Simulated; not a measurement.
# P8Co4, PBE: a self-consistent calculation at fixed positions

Program: an electronic-structure code (development build), plane waves with its own PAW datasets. The cell is strained, with displaced atoms. It was generated, and needn't be a real material.

## Input

Lengths are in Å, energies in eV and positions fractional. Keys for the starting density, mixing and convergence are left out.

```yaml
crystal:
  lattice:
    - [5.495082, -0.073751, -0.065077]
    - [-0.073724, 5.468825, -0.069945]
    - [-2.382949, -0.033106, 5.071723]
  atoms:
    - { symbol: P, position: [0.333388, 0.368977, 0.170267] }
    - { symbol: P, position: [0.667958, 0.864434, 0.312521] }
    - { symbol: P, position: [0.672642, 0.643593, 0.822052] }
    - { symbol: P, position: [0.346204, 0.12469, 0.677741] }
    - { symbol: Co, position: [0.269438, 0.994862, 0.296192] }
    - { symbol: Co, position: [0.726183, 0.51576, 0.198888] }
    - { symbol: Co, position: [0.720344, 0.992804, 0.721775] }
    - { symbol: Co, position: [0.283761, 0.486276, 0.802866] }
    - { symbol: P, position: [0.181589, 0.610438, 0.385073] }
    - { symbol: P, position: [0.845232, 0.128772, 0.137145] }
    - { symbol: P, position: [0.821166, 0.386373, 0.643707] }
    - { symbol: P, position: [0.159574, 0.87107, 0.869656] }
kpoints:
  mp_grid: { grid: [4, 4, 4], shift: [0.0, 0.0, 0.0] }
magnetization:
  spin_polarized: false
scf:
  occupations: { method: fermi_dirac }
  lower_state_search: "off"
hamiltonian:
  pseudopotentials: { kind: paw }
  xc: pbe
basis:
  ecutwfc: 420
```

## Result

- Free energy: -26555.7357 eV per cell, -2212.9780 eV per atom (its zero depends on the PAW datasets)
- Energy extrapolated to zero smearing: -26555.7284 eV per cell
- Valence electrons: 108
- k-points at the start of the run: 36
- Spin: not polarised

Electrons near each atom are the smooth valence density's integral over a sphere (radii in Å: P 1.39, Co 1.39). The spheres may overlap, only waves up to 11 Å⁻¹ are summed, and the values aren't ionic charges.

| Atom | Electrons |
|---|---|
| P 1 | 5.17 |
| P 2 | 5.03 |
| P 3 | 5.44 |
| P 4 | 5.24 |
| Co 5 | 17.72 |
| Co 6 | 17.77 |
| Co 7 | 17.90 |
| Co 8 | 17.78 |
| P 9 | 4.90 |
| P 10 | 4.91 |
| P 11 | 4.83 |
| P 12 | 4.78 |

Long-wave Fourier components of the smooth valence density, as its integral over the cell times exp(-iG·r), in electrons:

| h k l | d, Å | Re | Im |
|---|---|---|---|
| 0 1 0 | 5.466 | -0.16 | 1.70 |
| 0 0 1 | 5.042 | 2.94 | 0.66 |
| 1 0 0 | 4.944 | -10.3 | 0.14 |
| 1 0 -1 | 4.701 | 0.83 | 3.72 |
| 0 1 -1 | 3.755 | -15.2 | -0.58 |
| 1 -1 0 | 3.733 | 3.93 | -0.07 |
| 0 1 1 | 3.659 | -11.4 | 0.02 |
| 1 1 0 | 3.603 | -2.37 | -0.32 |
| 1 -1 -1 | 3.581 | 48.6 | 1.45 |
| 1 1 -1 | 3.548 | 48.2 | 2.62 |
| 1 0 1 | 2.945 | -1.22 | -0.11 |
| 1 0 -2 | 2.792 | -18.0 | -1.92 |
| 2 0 -1 | 2.742 | -0.87 | -0.18 |
| 0 2 0 | 2.733 | 47.2 | 1.55 |

This state isn't known to be the ground state.
